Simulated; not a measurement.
# CrNaS2, a composed functional: a self-consistent calculation at fixed positions

Program: an electronic-structure code (development build), plane waves with its own PAW datasets. The cell is strained, with displaced atoms. It was generated, and needn't be a real material.

## Input

Lengths are in Å, energies in eV and positions fractional. Keys for the starting density, mixing and convergence are left out.

```yaml
crystal:
  lattice:
    - [0.002652, -1.835781, 3.029341]
    - [0.937854, -3.490656, -0.036591]
    - [7.046575, -0.012183, -0.001341]
  atoms:
    - { symbol: Cr, position: [0.005592, 0.990904, 0.995969], spin: 3.0 }
    - { symbol: Na, position: [0.489315, 0.010743, 0.4929] }
    - { symbol: S, position: [0.235087, 0.491939, 0.787079] }
    - { symbol: S, position: [0.723588, 0.526816, 0.206505] }
kpoints:
  mp_grid: { grid: [6, 6, 3], shift: [0, 0, 0] }
magnetization:
  spin_polarized: true
scf:
  occupations: { method: fermi_dirac }
hamiltonian:
  pseudopotentials: { kind: paw }
  xc:
    exchange: pbe
    correlation: pbe
    exx: { coeff: 0.172, omega: 0.119 }
basis:
  ecutwfc: 420
```

## Result

- Free energy: -6672.6498 eV per cell, -1668.1625 eV per atom (its zero depends on the PAW datasets)
- Energy extrapolated to zero smearing: -6672.6498 eV per cell
- Valence electrons: 35
- k-points at the start of the run: 56
- Spin: collinear
- Total spin moment of the cell: about 3.0 μB

Electrons near each atom are the smooth valence density's integral over a sphere (radii in Å: Cr 1.40, Na 1.40, S 1.32). The spheres may overlap, only waves up to 11 Å⁻¹ are summed, and the values aren't ionic charges. The spin moments are the program's own, from other spheres that don't overlap.

| Atom | Electrons | Spin moment, μB |
|---|---|---|
| Cr 1 | 13.07 | 2.91 |
| Na 2 | 8.30 | 0.00 |
| S 3 | 5.38 | -0.10 |
| S 4 | 5.39 | -0.10 |

Long-wave Fourier components of the smooth valence density, as the integral over the cell of the density times exp(-iG·r), in electrons:

| h k l | d, Å | Re | Im |
|---|---|---|---|
| 0 0 1 | 6.724 | 7.01 | 0.00 |
| 0 0 2 | 3.362 | 11.2 | 0.90 |
| 0 1 1 | 3.110 | 1.91 | 0.97 |
| 1 1 0 | 3.054 | 2.29 | 0.18 |
| 1 0 0 | 3.048 | 2.50 | -0.80 |
| 0 1 0 | 3.003 | 10.6 | 0.41 |
| 1 1 1 | 2.956 | 10.7 | 0.26 |
| 1 0 -1 | 2.949 | 10.8 | -0.98 |
| 0 1 2 | 2.671 | 18.7 | 0.99 |
| 1 1 -1 | 2.633 | 18.6 | -0.12 |
| 1 0 1 | 2.631 | 18.6 | 1.19 |
| 0 1 -1 | 2.479 | 0.79 | 1.05 |
| 1 1 2 | 2.455 | 0.55 | -0.12 |
| 1 0 -2 | 2.450 | 0.40 | -0.71 |

This state isn't known to be the ground state. A hybrid can settle in a wrong state on a partly filled d or f shell, so these values are doubtful.
